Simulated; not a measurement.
# Zn4Tb4, PBE: a self-consistent calculation at fixed positions

Program: an electronic-structure code (development build), plane waves with its own PAW datasets. The cell is strained, with displaced atoms. It was generated, and needn't be a real material.

## Input

Lengths are in Å, energies in eV and positions fractional. Keys for the starting density, mixing and convergence are left out.

```yaml
crystal:
  lattice:
    - [3.572091, 3.58097, -3.604819]
    - [-3.597862, 3.505497, 3.503575]
    - [3.598018, -0.063508, 3.567239]
  atoms:
    - { symbol: Zn, position: [0.27786, 0.204579, 0.506081] }
    - { symbol: Zn, position: [0.751945, 0.795676, 0.435874] }
    - { symbol: Zn, position: [0.473001, 0.009471, 0.971342] }
    - { symbol: Zn, position: [0.035032, 0.54091, 0.999231] }
    - { symbol: Tb, position: [0.930706, 0.962409, 0.001851], spin: 6.0 }
    - { symbol: Tb, position: [0.468423, 0.44042, 0.961546], spin: 6.0 }
    - { symbol: Tb, position: [0.74482, 0.256733, 0.477697], spin: 6.0 }
    - { symbol: Tb, position: [0.208855, 0.698141, 0.509807], spin: 6.0 }
kpoints:
  mp_grid: { grid: [3, 3, 4], shift: [0.5, 0.0, 0.5] }
magnetization:
  spin_polarized: true
scf:
  occupations: { method: methfessel_paxton, width: 0.1097 }
hamiltonian:
  pseudopotentials: { kind: paw }
  xc: pbe
basis:
  ecutwfc: 420
```

## Result

- Free energy: -53051.9557 eV per cell, -6631.4945 eV per atom (its zero depends on the PAW datasets)
- Energy extrapolated to zero smearing: -53051.9612 eV per cell
- Valence electrons: 124
- k-points at the start of the run: 18
- Spin: collinear
- Total spin moment of the cell: about 24.4 μB

Electrons near each atom are the smooth valence density's integral over a sphere (radii in Å: Zn 1.40, Tb 1.40). The spheres may overlap, only waves up to 11 Å⁻¹ are summed, and the values aren't ionic charges. The spin moments are the program's own, from other spheres that don't overlap.

| Atom | Electrons | Spin moment, μB |
|---|---|---|
| Zn 1 | 11.30 | 0.01 |
| Zn 2 | 11.35 | 0.00 |
| Zn 3 | 11.30 | 0.00 |
| Zn 4 | 11.34 | 0.01 |
| Tb 5 | 16.83 | 5.83 |
| Tb 6 | 16.84 | 5.85 |
| Tb 7 | 16.81 | 5.86 |
| Tb 8 | 16.81 | 5.85 |

Long-wave Fourier components of the smooth valence density, as its integral over the cell times exp(-iG·r), in electrons:

| h k l | d, Å | Re | Im |
|---|---|---|---|
| 1 0 0 | 5.841 | 0.57 | 0.16 |
| 0 1 0 | 5.758 | 1.24 | -0.87 |
| 0 0 1 | 5.065 | 0.42 | 0.53 |
| 1 -1 0 | 5.048 | -1.68 | -4.35 |
| 1 0 -1 | 3.857 | -9.90 | 4.56 |
| 0 1 -1 | 3.852 | -1.78 | 4.26 |
| 1 0 1 | 3.797 | 5.79 | -5.05 |
| 0 1 1 | 3.756 | 3.36 | -1.10 |
| 1 -1 1 | 3.591 | 18.4 | -1.09 |
| 1 -1 -1 | 3.560 | 14.4 | 0.75 |
| 1 1 0 | 3.542 | 9.36 | 27.1 |
| 2 -1 0 | 3.058 | -11.0 | 12.8 |
| 1 -2 0 | 3.022 | 17.7 | 3.94 |
| 1 1 -1 | 2.938 | -1.85 | 6.02 |

This state isn't known to be the ground state. An open f shell has many self-consistent states, and a run often ends in a higher one.
